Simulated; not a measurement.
# P4Cd2Si2, a composed functional: a self-consistent calculation at fixed positions

Program: an electronic-structure code (development build), plane waves with its own PAW datasets. The cell is a known structure type with other elements put in, at an estimated volume, with no exact symmetry. It was generated, and needn't be a real material.

## Input

Lengths are in Å, energies in eV and positions fractional. Keys for the starting density, mixing and convergence are left out.

```yaml
crystal:
  lattice:
    - [0.00570213, 5.85304432, 0.01673591]
    - [5.81216194, 0.00570213, -0.01557616]
    - [2.92267544, 2.91460749, -5.14938507]
  atoms:
    - { symbol: P, position: [0.356549, 0.345231, 0.755006] }
    - { symbol: P, position: [0.592523, 0.139261, 0.243978] }
    - { symbol: P, position: [0.892395, 0.812487, 0.75791] }
    - { symbol: P, position: [0.153334, 0.64223, 0.24568] }
    - { symbol: Cd, position: [0.509598, 0.49279, 0.022611] }
    - { symbol: Cd, position: [0.230965, 0.723818, 0.501281] }
    - { symbol: Si, position: [0.993534, 0.028685, 0.961629] }
    - { symbol: Si, position: [0.751238, 0.216133, 0.531555] }
kpoints:
  mp_grid: { grid: [4, 4, 4], shift: [0.0, 0.0, 0.5] }
magnetization:
  spin_polarized: false
scf:
  occupations: { method: fermi_dirac }
  lower_state_search: "off"
hamiltonian:
  pseudopotentials: { kind: paw }
  xc: { exchange: { rpbe: 0.31, rpw86: 0.69 }, correlation: lda }
basis:
  ecutwfc: 420
```

## Result

- Free energy: -21127.5802 eV per cell, -2640.9475 eV per atom (its zero depends on the PAW datasets)
- Energy extrapolated to zero smearing: -21127.5738 eV per cell
- Valence electrons: 68
- k-points at the start of the run: 32
- Spin: not polarised

Electrons near each atom are the smooth valence density's integral over a sphere (radii in Å: P 1.39, Cd 1.40, Si 1.40). The spheres may overlap, only waves up to 11 Å⁻¹ are summed, and the values aren't ionic charges.

| Atom | Electrons |
|---|---|
| P 1 | 4.68 |
| P 2 | 4.80 |
| P 3 | 4.91 |
| P 4 | 4.78 |
| Cd 5 | 19.34 |
| Cd 6 | 19.40 |
| Si 7 | 3.23 |
| Si 8 | 3.01 |

Long-wave Fourier components of the smooth valence density, as its integral over the cell times exp(-iG·r), in electrons:

| h k l | d, Å | Re | Im |
|---|---|---|---|
| 0 0 1 | 5.150 | 0.33 | -1.30 |
| 1 0 0 | 5.101 | -12.9 | -14.9 |
| 1 0 1 | 5.076 | -17.1 | 20.1 |
| 0 1 1 | 5.073 | -12.2 | -13.2 |
| 0 1 0 | 5.050 | -17.5 | 13.6 |
| 1 1 1 | 4.128 | 0.46 | -8.43 |
| 1 -1 0 | 4.120 | -0.28 | -2.39 |
| 1 -1 -1 | 3.229 | 30.1 | -8.39 |
| 1 1 0 | 3.221 | 29.2 | 12.1 |
| 1 1 2 | 3.221 | 30.3 | -8.56 |
| 1 -1 1 | 3.205 | 30.7 | 3.88 |
| 1 0 -1 | 2.969 | -13.7 | 10.3 |
| 0 1 2 | 2.963 | -14.1 | 15.5 |
| 1 0 2 | 2.954 | -9.79 | -6.48 |

This state isn't known to be the ground state.
